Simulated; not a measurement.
# CRh2B2Dy, PBE +U: a self-consistent calculation at fixed positions

Program: an electronic-structure code (development build), plane waves with its own PAW datasets. The cell is a known structure type with other elements put in, at an estimated volume. It was generated, and needn't be a real material.

## Input

Lengths are in Å, energies in eV and positions fractional. Keys for the starting density, mixing and convergence are left out.

```yaml
crystal:
  lattice:
    - [0.0, 3.732308, 0.0]
    - [3.732308, 0.0, 0.0]
    - [1.866154, 1.866154, -4.941447]
  atoms:
    - { symbol: C, position: [0.0, 0.0, 0.0] }
    - { symbol: Rh, position: [0.75, 0.25, 0.5], spin: 1.0 }
    - { symbol: Rh, position: [0.25, 0.75, 0.5], spin: 1.0 }
    - { symbol: B, position: [0.14772, 0.14772, 0.70456] }
    - { symbol: B, position: [0.85228, 0.85228, 0.29544] }
    - { symbol: Dy, position: [0.5, 0.5, 0.0], spin: 5.0 }
kpoints:
  mp_grid: { grid: [5, 5, 4], shift: [0.0, 0.0, 0.5] }
magnetization:
  spin_polarized: true
  magnetic_field: -4.3
scf:
  occupations: { method: fermi_dirac }
hamiltonian:
  pseudopotentials: { kind: paw }
  xc: pbe
  hubbard:
    projectors: all-electron-ortho-atomic
    sites:
      - { species: Dy, l: f, u_eff: 4.74 }
      - { species: Rh, l: d, u_eff: 1.3 }
basis:
  ecutwfc: 420
```

## Result

- Free energy: -23974.6141 eV per cell, -3995.7690 eV per atom (its zero depends on the PAW datasets)
- Energy extrapolated to zero smearing: -23974.5817 eV per cell
- Valence electrons: 64
- k-points at the start of the run: 50 (the crystal's symmetry wasn't imposed)
- Spin: collinear
- Total spin moment of the cell: about -4.9 μB

Electrons near each atom are the smooth valence density's integral over a sphere (radii in Å: C 1.06, Rh 1.40, B 1.15, Dy 1.40). The spheres may overlap, only waves up to 11 Å⁻¹ are summed, and the values aren't ionic charges. The spin moments are the program's own, from other spheres that don't overlap.

| Atom | Electrons | Spin moment, μB |
|---|---|---|
| C 1 | 4.27 | 0.02 |
| Rh 2 | 16.94 | 0.03 |
| Rh 3 | 16.94 | 0.03 |
| B 4 | 3.69 | 0.00 |
| B 5 | 3.69 | 0.00 |
| Dy 6 | 17.78 | -4.97 |

Long-wave Fourier components of the smooth valence density, as its integral over the cell times exp(-iG·r), in electrons:

| h k l | d, Å | Re | Im |
|---|---|---|---|
| 0 0 1 | 4.941 | -10.1 | 0.00 |
| 0 1 0 | 3.492 | -9.00 | 0.00 |
| 0 1 1 | 3.492 | -9.00 | 0.00 |
| 1 0 0 | 3.492 | -8.99 | 0.00 |
| 1 0 1 | 3.492 | -8.99 | 0.00 |
| 1 1 1 | 2.639 | -3.43 | 0.00 |
| 1 -1 0 | 2.639 | -3.43 | 0.00 |
| 0 0 2 | 2.471 | 28.6 | 0.00 |
| 0 1 -1 | 2.470 | -10.5 | 0.00 |
| 1 0 -1 | 2.470 | -10.5 | 0.00 |
| 0 1 2 | 2.470 | -10.5 | 0.00 |
| 1 0 2 | 2.470 | -10.5 | 0.00 |
| 1 1 0 | 2.328 | 27.8 | 0.00 |
| 1 1 2 | 2.328 | 27.8 | 0.00 |

This state isn't known to be the ground state. An open f shell has many self-consistent states, and a run often ends in a higher one.
